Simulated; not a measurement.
# Fe2Ge2H, PBEsol: a self-consistent calculation at fixed positions

Program: an electronic-structure code (development build), plane waves with its own PAW datasets. The cell is a known structure type with other elements put in, then strained and with its atoms displaced. It was generated, and needn't be a real material.

## Input

Lengths are in Å, energies in eV and positions fractional. Keys for the starting density, mixing and convergence are left out.

```yaml
crystal:
  lattice:
    - [0.000829, 3.540184, -0.028332]
    - [3.526082, 0.000829, -0.037081]
    - [1.812575, 1.808037, -4.836843]
  atoms:
    - { symbol: Fe, position: [0.763162, 0.241397, 0.498137] }
    - { symbol: Fe, position: [0.252149, 0.754768, 0.492893] }
    - { symbol: Ge, position: [0.378199, 0.378783, 0.252241] }
    - { symbol: Ge, position: [0.637179, 0.63323, 0.740983] }
    - { symbol: H, position: [0.002254, 0.01388, 0.000124] }
kpoints:
  mp_grid: { grid: [5, 6, 4], shift: [0.0, 0.5, 0.0] }
magnetization:
  spin_polarized: false
scf:
  occupations: { method: fermi_dirac, width: 0.0236 }
  lower_state_search: "off"
hamiltonian:
  pseudopotentials: { kind: paw }
  xc: pbesol
basis:
  ecutwfc: 420
```

## Result

- Free energy: -17414.9824 eV per cell, -3482.9965 eV per atom (its zero depends on the PAW datasets)
- Energy extrapolated to zero smearing: -17414.9743 eV per cell
- Valence electrons: 61
- k-points at the start of the run: 60
- Spin: not polarised

Electrons near each atom are the smooth valence density's integral over a sphere (radii in Å: Fe 1.40, Ge 1.40, H 0.66). The spheres may overlap, only waves up to 11 Å⁻¹ are summed, and the values aren't ionic charges.

| Atom | Electrons |
|---|---|
| Fe 1 | 17.00 |
| Fe 2 | 16.99 |
| Ge 3 | 14.10 |
| Ge 4 | 14.09 |
| H 5 | 0.43 |

Long-wave Fourier components of the smooth valence density, as its integral over the cell times exp(-iG·r), in electrons:

| h k l | d, Å | Re | Im |
|---|---|---|---|
| 0 0 1 | 4.803 | -27.9 | -0.80 |
| 1 0 1 | 3.339 | -15.0 | 0.40 |
| 0 1 1 | 3.332 | -14.1 | 0.15 |
| 1 0 0 | 3.305 | -12.5 | 0.62 |
| 0 1 0 | 3.288 | -12.5 | 0.49 |
| 1 1 1 | 2.498 | -2.66 | -1.02 |
| 1 -1 0 | 2.498 | -2.53 | 1.08 |
| 0 0 2 | 2.401 | 3.46 | 0.40 |
| 0 1 2 | 2.395 | 13.2 | 0.02 |
| 1 0 2 | 2.393 | 14.2 | -0.07 |
| 1 0 -1 | 2.356 | 12.5 | -0.85 |
| 0 1 -1 | 2.346 | 11.6 | -0.76 |
| 1 1 2 | 2.240 | 18.6 | 0.36 |
| 1 -1 -1 | 2.219 | 18.0 | -1.57 |

This state isn't known to be the ground state.
